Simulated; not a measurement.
# Cl6Na4K2B2, r2SCAN: a self-consistent calculation at fixed positions

Program: an electronic-structure code (development build), plane waves with its own PAW datasets. The cell is a known structure type with other elements put in, then strained and with its atoms displaced. It was generated, and needn't be a real material.

## Input

Lengths are in Å, energies in eV and positions fractional. Keys for the starting density, mixing and convergence are left out.

```yaml
crystal:
  lattice:
    - [6.803605, -0.004242, -0.008014]
    - [-0.003935, 6.307086, -0.003988]
    - [-0.007389, -0.003964, 6.279363]
  atoms:
    - { symbol: Cl, position: [0.247522, 0.744882, 0.023221] }
    - { symbol: Cl, position: [0.760927, 0.229948, 0.964437] }
    - { symbol: Na, position: [0.466114, 0.76852, 0.386546] }
    - { symbol: Na, position: [0.006544, 0.733383, 0.368965] }
    - { symbol: Na, position: [0.976664, 0.259229, 0.614616] }
    - { symbol: Na, position: [0.52357, 0.242252, 0.618863] }
    - { symbol: Cl, position: [0.25183, 0.966091, 0.647565] }
    - { symbol: Cl, position: [0.243913, 0.546535, 0.658714] }
    - { symbol: Cl, position: [0.747509, 0.01354, 0.361364] }
    - { symbol: Cl, position: [0.736931, 0.458626, 0.338398] }
    - { symbol: K, position: [0.740559, 0.757334, 0.920932] }
    - { symbol: K, position: [0.246261, 0.250316, 0.075579] }
    - { symbol: B, position: [0.234762, 0.734125, 0.793236] }
    - { symbol: B, position: [0.729245, 0.267258, 0.207164] }
kpoints:
  mp_grid: { grid: [3, 3, 3], shift: [0.0, 0.0, 0.5] }
magnetization:
  spin_polarized: false
scf:
  occupations: { method: fermi_dirac }
  lower_state_search: "off"
hamiltonian:
  pseudopotentials: { kind: paw }
  xc: r2scan
basis:
  ecutwfc: 500
```

## Result

- Free energy: -15849.8088 eV per cell, -1132.1292 eV per atom (its zero depends on the PAW datasets)
- Energy extrapolated to zero smearing: -15849.7262 eV per cell
- Valence electrons: 102
- k-points at the start of the run: 14
- Spin: not polarised

Electrons near each atom are the smooth valence density's integral over a sphere (radii in Å: Cl 1.28, Na 1.40, K 1.40, B 1.15). The spheres may overlap, only waves up to 11 Å⁻¹ are summed, and the values aren't ionic charges.

| Atom | Electrons |
|---|---|
| Cl 1 | 6.89 |
| Cl 2 | 6.72 |
| Na 3 | 8.49 |
| Na 4 | 8.47 |
| Na 5 | 8.43 |
| Na 6 | 8.44 |
| Cl 7 | 6.58 |
| Cl 8 | 6.92 |
| Cl 9 | 6.47 |
| Cl 10 | 6.90 |
| K 11 | 7.87 |
| K 12 | 7.87 |
| B 13 | 5.35 |
| B 14 | 4.75 |

Long-wave Fourier components of the smooth valence density, as its integral over the cell times exp(-iG·r), in electrons:

| h k l | d, Å | Re | Im |
|---|---|---|---|
| 1 0 0 | 6.804 | -0.12 | 0.28 |
| 0 1 0 | 6.307 | 0.64 | 0.90 |
| 0 0 1 | 6.279 | -11.3 | 0.33 |
| 1 -1 0 | 4.628 | -12.1 | 0.95 |
| 1 1 0 | 4.622 | 7.37 | 1.12 |
| 1 0 -1 | 4.620 | -9.44 | -0.61 |
| 1 0 1 | 4.609 | 10.8 | -0.52 |
| 0 1 -1 | 4.453 | -8.80 | -0.47 |
| 0 1 1 | 4.447 | 7.91 | 0.44 |
| 1 1 -1 | 3.727 | -3.78 | -0.46 |
| 1 -1 -1 | 3.727 | 9.20 | 1.74 |
| 1 -1 1 | 3.724 | 5.51 | -0.11 |
| 1 1 1 | 3.718 | -4.14 | 1.90 |
| 2 0 0 | 3.402 | -11.5 | -0.02 |

This state isn't known to be the ground state.
